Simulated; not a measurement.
# Be2Sb2Tm, LDA: a self-consistent calculation at fixed positions

Program: an electronic-structure code (development build), plane waves with its own PAW datasets. The cell is a known structure type with other elements put in, at an estimated volume. It was generated, and needn't be a real material.

## Input

Lengths are in Å, energies in eV and positions fractional. Keys for the starting density, mixing and convergence are left out.

```yaml
crystal:
  lattice:
    - [4.374216, 0.0, 0.0]
    - [-2.187108, 3.788183, 0.0]
    - [0.0, 0.0, 7.196261]
  atoms:
    - { symbol: Be, position: [0.3333, 0.6667, 0.6308] }
    - { symbol: Be, position: [0.6667, 0.3333, 0.3692] }
    - { symbol: Sb, position: [0.6667, 0.3333, 0.7471] }
    - { symbol: Sb, position: [0.3333, 0.6667, 0.2529] }
    - { symbol: Tm, position: [0.0, 0.0, 0.0] }
kpoints:
  mp_grid: { grid: [5, 5, 3], shift: [0.0, 0.0, 0.5] }
magnetization:
  spin_polarized: false
scf:
  occupations: { method: fermi_dirac, width: 0.1388 }
  lower_state_search: "off"
hamiltonian:
  pseudopotentials: { kind: paw }
  xc: lda
basis:
  ecutwfc: 420
```

## Result

- Free energy: -25531.2536 eV per cell, -5106.2507 eV per atom (its zero depends on the PAW datasets)
- Energy extrapolated to zero smearing: -25530.9719 eV per cell
- Valence electrons: 57
- k-points at the start of the run: 24
- Spin: not polarised

Electrons near each atom are the smooth valence density's integral over a sphere (radii in Å: Be 1.31, Sb 1.40, Tm 1.40). The spheres may overlap, only waves up to 11 Å⁻¹ are summed, and the values aren't ionic charges.

| Atom | Electrons |
|---|---|
| Be 1 | 1.43 |
| Be 2 | 1.43 |
| Sb 3 | 13.29 |
| Sb 4 | 13.29 |
| Tm 5 | 20.92 |

Long-wave Fourier components of the smooth valence density, as its integral over the cell times exp(-iG·r), in electrons:

| h k l | d, Å | Re | Im |
|---|---|---|---|
| 0 0 1 | 7.196 | 18.5 | 0.00 |
| 0 1 0 | 3.788 | 6.32 | 0.00 |
| 1 0 0 | 3.788 | 6.32 | 0.00 |
| 1 -1 0 | 3.788 | 6.31 | 0.00 |
| 0 0 2 | 3.598 | -3.23 | 0.00 |
| 0 1 1 | 3.352 | 33.4 | 0.00 |
| 0 1 -1 | 3.352 | 1.29 | 0.00 |
| 1 0 1 | 3.352 | 1.29 | 0.00 |
| 1 0 -1 | 3.352 | 33.4 | 0.00 |
| 1 -1 1 | 3.352 | 33.4 | 0.00 |
| 1 -1 -1 | 3.352 | 1.30 | 0.00 |
| 0 1 2 | 2.609 | 22.4 | 0.00 |
| 0 1 -2 | 2.609 | 22.4 | 0.00 |
| 1 0 2 | 2.609 | 22.4 | 0.00 |

This state isn't known to be the ground state.
